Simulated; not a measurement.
# Sr2B4Bi4, PBE with spin-orbit coupling: a self-consistent calculation at fixed positions

Program: an electronic-structure code (development build), plane waves with its own PAW datasets. The cell is a known structure type with other elements put in, at an estimated volume. It was generated, and needn't be a real material.

## Input

Lengths are in Å, energies in eV and positions fractional. Keys for the starting density, mixing and convergence are left out.

```yaml
crystal:
  lattice:
    - [0.0, 5.423394, 3.47584]
    - [0.0, -5.423394, 3.47584]
    - [6.184077, 0.0, -3.47584]
  atoms:
    - { symbol: Sr, position: [0.0, 0.0, 0.0] }
    - { symbol: Sr, position: [0.75, 0.25, 0.5] }
    - { symbol: B, position: [0.323, 0.677, 0.0] }
    - { symbol: B, position: [0.677, 0.323, 0.0] }
    - { symbol: B, position: [0.427, 0.573, 0.5] }
    - { symbol: B, position: [0.073, 0.927, 0.5] }
    - { symbol: Bi, position: [0.3698, 0.3698, 0.7396] }
    - { symbol: Bi, position: [0.6302, 0.6302, 0.2604] }
    - { symbol: Bi, position: [0.3802, 0.8802, 0.7604] }
    - { symbol: Bi, position: [0.1198, 0.6198, 0.2396] }
kpoints:
  mp_grid: { grid: [4, 4, 3], shift: [0.0, 0.0, 0.0] }
magnetization:
  noncollinear: true
  spin_orbit: true
scf:
  occupations: { method: gaussian, width: 0.0397 }
hamiltonian:
  pseudopotentials: { kind: paw_fr }
  xc: pbe
basis:
  ecutwfc: 420
```

## Result

- Free energy: -57457.6138 eV per cell, -5745.7614 eV per atom (its zero depends on the PAW datasets)
- Energy extrapolated to zero smearing: -57457.6130 eV per cell
- Valence electrons: 92
- k-points at the start of the run: 17
- Spin: spinor wavefunctions, with every site's spin moment under 0.01 μB

Electrons near each atom are the smooth valence density's integral over a sphere (radii in Å: Sr 1.40, B 1.15, Bi 1.40). The spheres may overlap, only waves up to 11 Å⁻¹ are summed, and the values aren't ionic charges.

| Atom | Electrons |
|---|---|
| Sr 1 | 7.97 |
| Sr 2 | 7.97 |
| B 3 | 2.54 |
| B 4 | 2.54 |
| B 5 | 2.54 |
| B 6 | 2.54 |
| Bi 7 | 13.06 |
| Bi 8 | 13.06 |
| Bi 9 | 13.06 |
| Bi 10 | 13.06 |

Long-wave Fourier components of the smooth valence density, as its integral over the cell times exp(-iG·r), in electrons:

| h k l | d, Å | Re | Im |
|---|---|---|---|
| 0 1 0 | 5.290 | -11.1 | 11.1 |
| 0 1 -1 | 5.290 | -11.1 | -11.1 |
| 1 0 0 | 5.290 | -11.1 | -11.1 |
| 1 0 -1 | 5.290 | -11.1 | 11.1 |
| 1 -1 1 | 4.077 | 4.52 | 0.00 |
| 1 -1 -1 | 4.077 | 4.52 | 0.00 |
| 0 1 1 | 3.370 | 17.4 | 17.4 |
| 0 1 -2 | 3.370 | 17.4 | -17.4 |
| 1 0 1 | 3.370 | 17.4 | -17.4 |
| 1 0 -2 | 3.370 | 17.4 | 17.4 |
| 1 -2 0 | 3.105 | -3.59 | 3.59 |
| 1 -2 1 | 3.105 | -3.59 | -3.59 |
| 2 -1 0 | 3.105 | -3.59 | 3.59 |
| 2 -1 -1 | 3.105 | -3.59 | -3.59 |

This state isn't known to be the ground state.
